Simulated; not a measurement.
# NiAsDy, PBE: a self-consistent calculation at fixed positions

Program: an electronic-structure code (development build), plane waves with its own PAW datasets. The cell is a known structure type with other elements put in, then strained and with its atoms displaced. It was generated, and needn't be a real material.

## Input

Lengths are in Å, energies in eV and positions fractional. Keys for the starting density, mixing and convergence are left out.

```yaml
crystal:
  lattice:
    - [0.08592, 3.120274, 3.048039]
    - [3.044015, 0.027433, 3.106526]
    - [3.016538, 3.151285, 0.054909]
  atoms:
    - { symbol: Ni, position: [0.265264, 0.251809, 0.260074] }
    - { symbol: As, position: [0.001278, 0.013877, 0.014291] }
    - { symbol: Dy, position: [0.500496, 0.496458, 0.505875] }
kpoints:
  mp_grid: { grid: [5, 5, 5], shift: [0.5, 0.5, 0.5] }
magnetization:
  spin_polarized: false
scf:
  occupations: { method: fermi_dirac }
  lower_state_search: "off"
hamiltonian:
  pseudopotentials: { kind: paw }
  xc: pbe
basis:
  ecutwfc: 420
```

## Result

- Free energy: -21299.9563 eV per cell, -7099.9854 eV per atom (its zero depends on the PAW datasets)
- Energy extrapolated to zero smearing: -21299.5635 eV per cell
- Valence electrons: 53
- k-points at the start of the run: 63
- Spin: not polarised

Electrons near each atom are the smooth valence density's integral over a sphere (radii in Å: Ni 1.38, As 1.40, Dy 1.40). The spheres may overlap, only waves up to 11 Å⁻¹ are summed, and the values aren't ionic charges.

| Atom | Electrons |
|---|---|
| Ni 1 | 17.81 |
| As 2 | 14.15 |
| Dy 3 | 18.09 |

Long-wave Fourier components of the smooth valence density, as its integral over the cell times exp(-iG·r), in electrons:

| h k l | d, Å | Re | Im |
|---|---|---|---|
| 1 1 1 | 3.590 | -0.68 | 12.7 |
| 0 1 0 | 3.547 | -3.19 | -16.0 |
| 0 0 1 | 3.502 | -3.91 | -15.1 |
| 1 0 0 | 3.454 | -4.32 | -14.5 |
| 1 0 1 | 3.122 | 9.58 | 0.67 |
| 1 1 0 | 3.048 | 9.26 | 0.75 |
| 0 1 1 | 2.985 | 8.90 | -0.94 |
| 0 1 -1 | 2.183 | 28.5 | 1.17 |
| 2 1 1 | 2.179 | 28.0 | -4.64 |
| 1 1 2 | 2.179 | 27.9 | -5.22 |
| 1 2 1 | 2.174 | 27.9 | -4.06 |
| 1 -1 0 | 2.137 | 27.9 | -0.57 |
| 1 0 -1 | 2.094 | 27.4 | 0.56 |
| 2 1 2 | 1.887 | -4.79 | -10.8 |

This state isn't known to be the ground state.
